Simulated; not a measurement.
# Ba2CoO6W, PBE: a self-consistent calculation at fixed positions

Program: an electronic-structure code (development build), plane waves with its own PAW datasets. The cell is a slab in vacuum. It was generated, and needn't be a real material.

## Input

Lengths are in Å, energies in eV and positions fractional. Keys for the starting density, mixing and convergence are left out.

```yaml
crystal:
  lattice:
    - [5.764666, 0.0, 0.0]
    - [0.060684, -5.632323, 0.0]
    - [0.0, 0.0, 19.35852948]
  atoms:
    - { symbol: Ba, position: [0.114679, 0.360699, 0.44497763], spin: 0.0 }
    - { symbol: Ba, position: [0.579213, 0.910011, 0.44873097], spin: 0.0 }
    - { symbol: Co, position: [0.590202, 0.402024, 0.55824445], spin: 3.0 }
    - { symbol: O, position: [0.410667, 0.719011, 0.55720333], spin: 0.0 }
    - { symbol: O, position: [0.858535, 0.683143, 0.54977652], spin: 0.0 }
    - { symbol: O, position: [0.86105, 0.104882, 0.56091706], spin: 0.0 }
    - { symbol: O, position: [0.328974, 0.159846, 0.55457034], spin: 0.0 }
    - { symbol: O, position: [0.106298, 0.876011, 0.44317077], spin: 0.0 }
    - { symbol: O, position: [0.622942, 0.371338, 0.43908294], spin: 0.0 }
    - { symbol: W, position: [0.090502, 0.885805, 0.55366171], spin: 1.0 }
kpoints:
  mp_grid: { grid: [3, 3, 1], shift: [0.5, 0.0, 0.0] }
magnetization:
  spin_polarized: true
scf:
  occupations: { method: fermi_dirac }
hamiltonian:
  pseudopotentials: { kind: paw }
  xc: pbe
efield:
  axis: 3
  dipole_correction: true
basis:
  ecutwfc: 420
```

## Result

- Free energy: -30816.7787 eV per cell, -3081.6779 eV per atom (its zero depends on the PAW datasets)
- Energy extrapolated to zero smearing: -30816.7503 eV per cell
- Valence electrons: 87
- k-points at the start of the run: 5
- Spin: collinear
- Total spin moment of the cell: about 3.0 μB

Electrons near each atom are the smooth valence density's integral over a sphere (radii in Å: Ba 1.40, Co 1.39, O 0.95, W 1.40). The spheres may overlap, only waves up to 11 Å⁻¹ are summed, and the values aren't ionic charges. The spin moments are the program's own, from other spheres that don't overlap.

| Atom | Electrons | Spin moment, μB |
|---|---|---|
| Ba 1 | 7.37 | 0.00 |
| Ba 2 | 7.40 | 0.00 |
| Co 3 | 16.09 | 2.40 |
| O 4 | 5.61 | 0.10 |
| O 5 | 5.75 | 0.03 |
| O 6 | 5.71 | 0.04 |
| O 7 | 5.62 | 0.13 |
| O 8 | 5.56 | 0.00 |
| O 9 | 5.50 | 0.13 |
| W 10 | 13.19 | -0.02 |

Long-wave Fourier components of the smooth valence density, as its integral over the cell times exp(-iG·r), in electrons:

| h k l | d, Å | Re | Im |
|---|---|---|---|
| 0 0 1 | 19.358 | -80.6 | 8.15 |
| 0 0 2 | 9.679 | 63.0 | -15.2 |
| 0 0 3 | 6.453 | -38.3 | 20.3 |
| 1 0 0 | 5.764 | -4.56 | 2.18 |
| 0 1 0 | 5.632 | 1.45 | -0.95 |
| 1 0 1 | 5.525 | 2.84 | -3.53 |
| 1 0 -1 | 5.525 | 5.49 | -0.44 |
| 0 1 1 | 5.408 | -2.02 | 0.33 |
| 0 1 -1 | 5.408 | -0.78 | 1.02 |
| 1 0 2 | 4.953 | -0.58 | 4.32 |
| 1 0 -2 | 4.953 | -5.53 | -1.48 |
| 0 1 2 | 4.868 | 2.33 | 0.83 |
| 0 1 -2 | 4.868 | 0.24 | -0.73 |
| 0 0 4 | 4.840 | 11.6 | -22.7 |

This state isn't known to be the ground state.
